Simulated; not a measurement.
# Pd2H2, PBE with spin-orbit coupling: a self-consistent calculation at fixed positions

Program: an electronic-structure code (development build), plane waves with its own PAW datasets. The cell is strained, with displaced atoms. It was generated, and needn't be a real material.

## Input

Lengths are in Å, energies in eV and positions fractional. Keys for the starting density, mixing and convergence are left out.

```yaml
crystal:
  lattice:
    - [-2.096766, 4.113771, 2.082332]
    - [2.035567, 0.009982, 2.001168]
    - [2.043707, 2.029434, 0.001843]
  atoms:
    - { symbol: Pd, position: [0.986316, 0.997566, 0.01915] }
    - { symbol: Pd, position: [0.502965, 0.481054, 0.99436] }
    - { symbol: H, position: [0.268374, 0.730133, 0.46237] }
    - { symbol: H, position: [0.753916, 0.240971, 0.512966] }
kpoints:
  mp_grid: { grid: [4, 7, 8], shift: [0.5, 0.5, 0.5] }
magnetization:
  noncollinear: true
  spin_orbit: true
scf:
  occupations: { method: gaussian, width: 0.0976 }
hamiltonian:
  pseudopotentials: { kind: paw_fr }
  xc: pbe
basis:
  ecutwfc: 420
```

## Result

- Free energy: -13981.7410 eV per cell, -3495.4352 eV per atom (its zero depends on the PAW datasets)
- Energy extrapolated to zero smearing: -13981.7380 eV per cell
- Valence electrons: 38
- k-points at the start of the run: 112
- Spin: spinor wavefunctions, with every site's spin moment under 0.01 μB

Electrons near each atom are the smooth valence density's integral over a sphere (radii in Å: Pd 1.40, H 0.66). The spheres may overlap, only waves up to 11 Å⁻¹ are summed, and the values aren't ionic charges.

| Atom | Electrons |
|---|---|
| Pd 1 | 17.44 |
| Pd 2 | 17.47 |
| H 3 | 0.61 |
| H 4 | 0.62 |

Long-wave Fourier components of the smooth valence density, as the integral over the cell of the density times exp(-iG·r), in electrons:

| h k l | d, Å | Re | Im |
|---|---|---|---|
| 1 0 0 | 4.788 | -0.12 | 1.57 |
| 0 1 1 | 2.457 | 0.25 | -2.47 |
| 1 0 1 | 2.443 | -0.11 | -0.49 |
| 0 1 0 | 2.419 | 0.04 | -0.99 |
| 2 0 0 | 2.394 | 17.7 | 1.41 |
| 1 1 1 | 2.347 | 17.3 | 0.98 |
| 0 0 1 | 2.344 | 17.3 | -0.86 |
| 1 -1 0 | 2.331 | 17.2 | -0.45 |
| 1 -1 -1 | 2.055 | 15.9 | -0.05 |
| 2 0 1 | 2.040 | 16.0 | 0.33 |
| 1 1 0 | 2.020 | 15.7 | 1.53 |
| 1 0 -1 | 1.877 | 0.01 | 1.72 |
| 2 -1 0 | 1.875 | 0.09 | 2.07 |
| 2 1 1 | 1.874 | -0.04 | -0.33 |

This state isn't known to be the ground state.
